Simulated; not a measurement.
# Sn3NbNaHF2, r2SCAN: a self-consistent calculation at fixed positions

Program: an electronic-structure code (development build), plane waves with its own PAW datasets. The cell is a stack of two films. It was generated, and needn't be a real material.

## Input

Lengths are in Å, energies in eV and positions fractional. Keys for the starting density, mixing and convergence are left out.

```yaml
crystal:
  lattice:
    - [5.498417, 0.122301, -0.067512]
    - [1.325428, -3.688566, -0.014538]
    - [-0.093696, -0.005694, 7.620634]
  atoms:
    - { symbol: Sn, position: [0.483671, 0.308731, 0.219383] }
    - { symbol: Sn, position: [0.042586, 0.076363, 0.367868] }
    - { symbol: Sn, position: [0.875177, 0.633873, 0.067964] }
    - { symbol: Nb, position: [0.618555, 0.78449, 0.527255] }
    - { symbol: Na, position: [0.313304, 0.341682, 0.684475] }
    - { symbol: H, position: [0.753896, 0.619256, 0.864681] }
    - { symbol: F, position: [0.502444, 0.778405, 0.834319] }
    - { symbol: F, position: [0.008833, 0.467161, 0.890468] }
kpoints:
  mp_grid: { grid: [4, 5, 3], shift: [0.5, 0.0, 0.0] }
magnetization:
  spin_polarized: false
scf:
  occupations: { method: methfessel_paxton, width: 0.0577 }
  lower_state_search: "off"
hamiltonian:
  pseudopotentials: { kind: paw }
  xc: r2scan
basis:
  ecutwfc: 500
```

## Result

- Free energy: -25794.5096 eV per cell, -3224.3137 eV per atom (its zero depends on the PAW datasets)
- Energy extrapolated to zero smearing: -25794.5097 eV per cell
- Valence electrons: 79
- k-points at the start of the run: 30
- Spin: not polarised

Electrons near each atom are the smooth valence density's integral over a sphere (radii in Å: Sn 1.40, Nb 1.40, Na 1.40, H 0.66, F 0.96). The spheres may overlap, only waves up to 11 Å⁻¹ are summed, and the values aren't ionic charges.

| Atom | Electrons |
|---|---|
| Sn 1 | 12.21 |
| Sn 2 | 12.20 |
| Sn 3 | 13.69 |
| Nb 4 | 11.06 |
| Na 5 | 8.44 |
| H 6 | 0.67 |
| F 7 | 6.70 |
| F 8 | 7.09 |

Long-wave Fourier components of the smooth valence density, as its integral over the cell times exp(-iG·r), in electrons:

| h k l | d, Å | Re | Im |
|---|---|---|---|
| 0 0 1 | 7.619 | -0.30 | -6.70 |
| 1 0 0 | 5.215 | -3.01 | 3.99 |
| 1 0 -1 | 4.351 | 2.42 | 10.8 |
| 1 0 1 | 4.257 | 12.2 | -0.28 |
| 0 0 2 | 3.809 | -2.17 | 2.34 |
| 0 1 0 | 3.717 | -8.54 | 0.75 |
| 1 1 0 | 3.617 | -17.8 | -2.58 |
| 0 1 1 | 3.342 | -24.0 | -1.76 |
| 0 1 -1 | 3.340 | -6.85 | 11.0 |
| 1 1 -1 | 3.288 | -14.7 | 16.9 |
| 1 1 1 | 3.248 | -4.22 | -8.39 |
| 1 0 -2 | 3.111 | 8.35 | 2.58 |
| 1 0 2 | 3.042 | 14.3 | 23.9 |
| 0 1 2 | 2.661 | 0.06 | 25.2 |

This state isn't known to be the ground state.
